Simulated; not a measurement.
# TiP, r2SCAN: a self-consistent calculation at fixed positions

Program: an electronic-structure code (development build), plane waves with its own PAW datasets. The cell is a known structure type with other elements put in, at an estimated volume. It was generated, and needn't be a real material.

## Input

Lengths are in Å, energies in eV and positions fractional. Keys for the starting density, mixing and convergence are left out.

```yaml
crystal:
  lattice:
    - [0.0, 2.52030332, 2.52030332]
    - [2.52030332, 0.0, 2.52030332]
    - [2.52030332, 2.52030332, 0.0]
  atoms:
    - { symbol: Ti, position: [0.0, 0.0, 0.0], spin: 4.0 }
    - { symbol: P, position: [0.5, 0.5, 0.5] }
kpoints:
  mp_grid: { grid: [6, 6, 6], shift: [0.0, 0.0, 0.0] }
magnetization:
  spin_polarized: true
scf:
  occupations: { method: fermi_dirac, width: 0.0124 }
hamiltonian:
  pseudopotentials: { kind: paw }
  xc: r2scan
basis:
  ecutwfc: 500
```

## Result

- Free energy: -3265.9747 eV per cell, -1632.9873 eV per atom (its zero depends on the PAW datasets)
- Valence electrons: 17
- Spin: collinear
- Total spin moment of the cell: about -0.2 μB

Electrons near each atom are the smooth valence density's integral over a sphere (radii in Å: Ti 1.40, P 1.39). The spheres may overlap, only waves up to 11 Å⁻¹ are summed, and the values aren't ionic charges. The spin moments are the program's own, from other spheres that don't overlap.

| Atom | Electrons | Spin moment, μB |
|---|---|---|
| Ti 1 | 10.97 | -0.14 |
| P 2 | 4.86 | -0.01 |

Long-wave Fourier components of the smooth valence density, as the integral over the cell of the density times exp(-iG·r), in electrons:

| h k l | d, Å | Re | Im |
|---|---|---|---|
| 0 0 1 | 2.910 | 5.37 | 0.00 |
| 0 1 0 | 2.910 | 5.37 | 0.00 |
| 1 0 0 | 2.910 | 5.37 | 0.00 |
| 1 1 1 | 2.910 | 5.37 | 0.00 |
| 0 1 1 | 2.520 | 7.31 | 0.00 |
| 1 0 1 | 2.520 | 7.31 | 0.00 |
| 1 1 0 | 2.520 | 7.31 | 0.00 |
| 0 1 -1 | 1.782 | 4.11 | 0.00 |
| 1 0 -1 | 1.782 | 4.11 | 0.00 |
| 1 1 2 | 1.782 | 4.11 | 0.00 |
| 1 2 1 | 1.782 | 4.11 | 0.00 |
| 1 -1 0 | 1.782 | 4.11 | 0.00 |
| 2 1 1 | 1.782 | 4.11 | 0.00 |
| 1 2 2 | 1.520 | 3.32 | 0.00 |

This state isn't known to be the ground state.
